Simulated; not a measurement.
# Ba3Re3Pd3, r2SCAN: a self-consistent calculation at fixed positions

Program: an electronic-structure code (development build), plane waves with its own PAW datasets. The cell is a known structure type with other elements put in, at an estimated volume. It was generated, and needn't be a real material.

## Input

Lengths are in Å, energies in eV and positions fractional. Keys for the starting density, mixing and convergence are left out.

```yaml
crystal:
  lattice:
    - [3.78746, 6.56007, 0.0]
    - [-3.78746, 6.56007, 0.0]
    - [0.0, 0.0, 3.951867]
  atoms:
    - { symbol: Ba, position: [0.2487, 0.7513, 0.5] }
    - { symbol: Ba, position: [0.7513, 0.0, 0.5] }
    - { symbol: Ba, position: [0.0, 0.2487, 0.5] }
    - { symbol: Re, position: [0.5868, 0.4132, 0.0] }
    - { symbol: Re, position: [0.4132, 0.0, 0.0] }
    - { symbol: Re, position: [0.0, 0.5868, 0.0] }
    - { symbol: Pd, position: [0.3333, 0.3334, 0.5] }
    - { symbol: Pd, position: [0.6667, 0.6666, 0.5] }
    - { symbol: Pd, position: [0.0, 0.0, 0.0] }
kpoints:
  mp_grid: { grid: [3, 3, 5], shift: [0.0, 0.0, 0.5] }
magnetization:
  spin_polarized: false
scf:
  occupations: { method: methfessel_paxton, width: 0.1965 }
  lower_state_search: "off"
hamiltonian:
  pseudopotentials: { kind: paw }
  xc: r2scan
basis:
  ecutwfc: 500
```

## Result

- Free energy: -71478.7206 eV per cell, -7942.0801 eV per atom (its zero depends on the PAW datasets)
- Energy extrapolated to zero smearing: -71478.7220 eV per cell
- Valence electrons: 129
- k-points at the start of the run: 12
- Spin: not polarised

Electrons near each atom are the smooth valence density's integral over a sphere (radii in Å: Ba 1.40, Re 1.40, Pd 1.40). The spheres may overlap, only waves up to 11 Å⁻¹ are summed, and the values aren't ionic charges.

| Atom | Electrons |
|---|---|
| Ba 1 | 7.68 |
| Ba 2 | 7.68 |
| Ba 3 | 7.68 |
| Re 4 | 13.24 |
| Re 5 | 13.24 |
| Re 6 | 13.24 |
| Pd 7 | 17.27 |
| Pd 8 | 17.27 |
| Pd 9 | 17.71 |

Long-wave Fourier components of the smooth valence density, as its integral over the cell times exp(-iG·r), in electrons:

| h k l | d, Å | Re | Im |
|---|---|---|---|
| 0 1 0 | 6.560 | -1.45 | 0.00 |
| 1 1 0 | 6.560 | -1.43 | 0.00 |
| 1 0 0 | 6.560 | -1.43 | 0.00 |
| 0 0 1 | 3.952 | 1.78 | 0.00 |
| 1 2 0 | 3.788 | 23.3 | -9.77 |
| 1 -1 0 | 3.788 | 23.3 | -9.77 |
| 2 1 0 | 3.788 | 23.3 | 9.77 |
| 0 1 1 | 3.385 | 14.7 | 0.00 |
| 0 1 -1 | 3.385 | 14.7 | 0.00 |
| 1 1 1 | 3.385 | 14.7 | 0.00 |
| 1 1 -1 | 3.385 | 14.7 | 0.00 |
| 1 0 1 | 3.385 | 14.7 | 0.00 |
| 1 0 -1 | 3.385 | 14.7 | 0.00 |
| 0 2 0 | 3.280 | 13.4 | 0.00 |

This state isn't known to be the ground state.
